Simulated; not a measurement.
# Sc4P4Se2, PBE: a self-consistent calculation at fixed positions

Program: an electronic-structure code (development build), plane waves with its own PAW datasets. The cell is a known structure type with other elements put in, at an estimated volume. It was generated, and needn't be a real material.

## Input

Lengths are in Å, energies in eV and positions fractional. Keys for the starting density, mixing and convergence are left out.

```yaml
crystal:
  lattice:
    - [7.418169, 0.0, 0.0]
    - [0.0, 7.418169, 0.0]
    - [0.0, 0.0, 4.059125]
  atoms:
    - { symbol: Sc, position: [0.17314, 0.67314, 0.5] }
    - { symbol: Sc, position: [0.32686, 0.17314, 0.5] }
    - { symbol: Sc, position: [0.82686, 0.32686, 0.5] }
    - { symbol: Sc, position: [0.67314, 0.82686, 0.5] }
    - { symbol: P, position: [0.37478, 0.87478, 0.0] }
    - { symbol: P, position: [0.12522, 0.37478, 0.0] }
    - { symbol: P, position: [0.62522, 0.12522, 0.0] }
    - { symbol: P, position: [0.87478, 0.62522, 0.0] }
    - { symbol: Se, position: [0.0, 0.0, 0.0] }
    - { symbol: Se, position: [0.5, 0.5, 0.0] }
kpoints:
  mp_grid: { grid: [3, 3, 5], shift: [0.5, 0.5, 0.5] }
magnetization:
  spin_polarized: false
scf:
  occupations: { method: fermi_dirac }
  lower_state_search: "off"
hamiltonian:
  pseudopotentials: { kind: paw }
  xc: pbe
basis:
  ecutwfc: 420
```

## Result

- Free energy: -22510.0771 eV per cell, -2251.0077 eV per atom (its zero depends on the PAW datasets)
- Energy extrapolated to zero smearing: -22509.9405 eV per cell
- Valence electrons: 96
- k-points at the start of the run: 9
- Spin: not polarised

Electrons near each atom are the smooth valence density's integral over a sphere (radii in Å: Sc 1.40, P 1.39, Se 1.40). The spheres may overlap, only waves up to 11 Å⁻¹ are summed, and the values aren't ionic charges.

| Atom | Electrons |
|---|---|
| Sc 1 | 9.27 |
| Sc 2 | 9.27 |
| Sc 3 | 9.27 |
| Sc 4 | 9.27 |
| P 5 | 4.31 |
| P 6 | 4.31 |
| P 7 | 4.31 |
| P 8 | 4.31 |
| Se 9 | 14.79 |
| Se 10 | 14.79 |

Long-wave Fourier components of the smooth valence density, as its integral over the cell times exp(-iG·r), in electrons:

| h k l | d, Å | Re | Im |
|---|---|---|---|
| 1 1 0 | 5.245 | 12.9 | 0.00 |
| 1 -1 0 | 5.245 | 12.9 | 0.00 |
| 0 0 1 | 4.059 | 6.34 | 0.00 |
| 0 2 0 | 3.709 | 7.73 | 0.00 |
| 2 0 0 | 3.709 | 7.73 | 0.00 |
| 1 2 0 | 3.317 | -13.6 | 0.00 |
| 1 -2 0 | 3.317 | 13.6 | 0.00 |
| 2 1 0 | 3.317 | 13.6 | 0.00 |
| 2 -1 0 | 3.317 | -13.6 | 0.00 |
| 1 1 1 | 3.210 | 24.3 | 0.00 |
| 1 1 -1 | 3.210 | 24.3 | 0.00 |
| 1 -1 1 | 3.210 | 24.3 | 0.00 |
| 1 -1 -1 | 3.210 | 24.3 | 0.00 |
| 0 2 1 | 2.738 | 33.4 | 0.00 |

This state isn't known to be the ground state.
